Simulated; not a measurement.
# LiBa2OsO6, r2SCAN: a self-consistent calculation at fixed positions

Program: an electronic-structure code (development build), plane waves with its own PAW datasets. The cell is a slab in vacuum. It was generated, and needn't be a real material.

## Input

Lengths are in Å, energies in eV and positions fractional. Keys for the starting density, mixing and convergence are left out.

```yaml
crystal:
  lattice:
    - [5.665826, 0.0, 0.0]
    - [0.099027, -5.80427, 0.0]
    - [0.0, 0.0, 19.14427496]
  atoms:
    - { symbol: Li, position: [0.12958, 0.883787, 0.54749208] }
    - { symbol: Ba, position: [0.088852, 0.371303, 0.44399697] }
    - { symbol: Ba, position: [0.618913, 0.896978, 0.44710659] }
    - { symbol: Os, position: [0.587609, 0.376439, 0.54346899] }
    - { symbol: O, position: [0.900431, 0.637446, 0.54550844] }
    - { symbol: O, position: [0.139026, 0.855174, 0.44560758] }
    - { symbol: O, position: [0.381586, 0.192355, 0.55146626] }
    - { symbol: O, position: [0.57149, 0.388419, 0.45380207] }
    - { symbol: O, position: [0.382012, 0.62966, 0.55490763] }
    - { symbol: O, position: [0.83231, 0.154001, 0.55600303] }
kpoints:
  mp_grid: { grid: [3, 3, 1], shift: [0.5, 0.5, 0.0] }
magnetization:
  spin_polarized: false
scf:
  occupations: { method: fermi_dirac }
  lower_state_search: "off"
hamiltonian:
  pseudopotentials: { kind: paw }
  xc: r2scan
efield:
  axis: 3
  dipole_correction: true
  amplitude: -0.027
basis:
  ecutwfc: 500
```

## Result

- Free energy: -26942.0431 eV per cell, -2694.2043 eV per atom (its zero depends on the PAW datasets)
- Energy extrapolated to zero smearing: -26941.9314 eV per cell
- Valence electrons: 75
- k-points at the start of the run: 5
- Spin: not polarised

Electrons near each atom are the smooth valence density's integral over a sphere (radii in Å: Li 1.40, Ba 1.40, Os 1.40, O 0.95). The spheres may overlap, only waves up to 11 Å⁻¹ are summed, and the values aren't ionic charges.

| Atom | Electrons |
|---|---|
| Li 1 | 3.27 |
| Ba 2 | 7.36 |
| Ba 3 | 7.35 |
| Os 4 | 16.66 |
| O 5 | 5.50 |
| O 6 | 5.53 |
| O 7 | 5.99 |
| O 8 | 5.87 |
| O 9 | 5.63 |
| O 10 | 5.63 |

Long-wave Fourier components of the smooth valence density, as its integral over the cell times exp(-iG·r), in electrons:

| h k l | d, Å | Re | Im |
|---|---|---|---|
| 0 0 1 | 19.144 | -70.2 | 2.75 |
| 0 0 2 | 9.572 | 57.0 | -5.64 |
| 0 0 3 | 6.381 | -38.3 | 8.54 |
| 0 1 0 | 5.804 | -9.88 | -8.66 |
| 1 0 0 | 5.665 | -10.6 | 4.65 |
| 0 1 1 | 5.555 | 12.2 | 5.44 |
| 0 1 -1 | 5.555 | 6.72 | 11.0 |
| 1 0 1 | 5.432 | 8.06 | -7.57 |
| 1 0 -1 | 5.432 | 12.3 | -1.50 |
| 0 1 2 | 4.963 | -13.4 | -1.88 |
| 0 1 -2 | 4.963 | -3.28 | -12.0 |
| 1 0 2 | 4.875 | -5.09 | 9.64 |
| 1 0 -2 | 4.875 | -12.7 | -1.27 |
| 0 0 4 | 4.786 | 18.0 | -11.0 |

This state isn't known to be the ground state.
